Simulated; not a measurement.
# InNHo3, PBE +U: a self-consistent calculation at fixed positions

Program: an electronic-structure code (development build), plane waves with its own PAW datasets. The cell is strained, with displaced atoms. It was generated, and needn't be a real material.

## Input

Lengths are in Å, energies in eV and positions fractional. Keys for the starting density, mixing and convergence are left out.

```yaml
crystal:
  lattice:
    - [4.915241, -0.020356, 0.067241]
    - [-0.020356, 4.612918, -0.017551]
    - [0.067241, -0.017551, 4.768144]
  atoms:
    - { symbol: In, position: [0.990581, 0.022264, 0.002929] }
    - { symbol: "N", position: [0.537086, 0.48879, 0.544771] }
    - { symbol: Ho, position: [0.519095, 0.541114, 0.976865], spin: 4.0 }
    - { symbol: Ho, position: [0.958253, 0.538746, 0.497699], spin: -4.0 }
    - { symbol: Ho, position: [0.510092, 0.022723, 0.536714], spin: 4.0 }
kpoints:
  mp_grid: { grid: [4, 4, 4], shift: [0.0, 0.0, 0.5] }
magnetization:
  spin_polarized: true
scf:
  occupations: { method: gaussian, width: 0.1643 }
hamiltonian:
  pseudopotentials: { kind: paw }
  xc: pbe
  hubbard: { projectors: atomic, sites: [{ species: Ho, l: f, u_eff: 2.05 }] }
basis:
  ecutwfc: 420
```

## Result

- Free energy: -39942.1915 eV per cell, -7988.4383 eV per atom (its zero depends on the PAW datasets)
- Energy extrapolated to zero smearing: -39942.1334 eV per cell
- Valence electrons: 81
- k-points at the start of the run: 32
- Spin: collinear
- Total spin moment of the cell: about 3.7 μB

Electrons near each atom are the smooth valence density's integral over a sphere (radii in Å: In 1.40, N 1.02, Ho 1.40). The spheres may overlap, only waves up to 11 Å⁻¹ are summed, and the values aren't ionic charges. The spin moments are the program's own, from other spheres that don't overlap.

| Atom | Electrons | Spin moment, μB |
|---|---|---|
| In 1 | 11.60 | 0.00 |
| N 2 | 5.05 | -0.01 |
| Ho 3 | 19.12 | 3.59 |
| Ho 4 | 19.09 | -3.60 |
| Ho 5 | 19.08 | 3.62 |

Long-wave Fourier components of the smooth valence density, as the integral over the cell of the density times exp(-iG·r), in electrons:

| h k l | d, Å | Re | Im |
|---|---|---|---|
| 1 0 0 | 4.914 | -11.6 | 9.37 |
| 0 0 1 | 4.767 | -10.7 | 7.24 |
| 0 1 0 | 4.613 | -10.3 | 4.25 |
| 1 0 1 | 3.470 | -2.92 | -10.3 |
| 1 -1 0 | 3.377 | -0.91 | -5.72 |
| 1 0 -1 | 3.375 | -1.64 | 3.48 |
| 1 1 0 | 3.349 | -3.17 | -3.95 |
| 0 1 -1 | 3.327 | -1.89 | 1.08 |
| 0 1 1 | 3.303 | -1.88 | 1.49 |
| 1 -1 1 | 2.788 | 40.2 | 11.1 |
| 1 1 1 | 2.758 | 40.5 | -7.12 |
| 1 -1 -1 | 2.724 | 39.1 | 11.2 |
| 1 1 -1 | 2.723 | 39.6 | -6.74 |
| 2 0 0 | 2.457 | 41.4 | 0.91 |

This state isn't known to be the ground state. An open f shell has many self-consistent states, and a run often ends in a higher one.
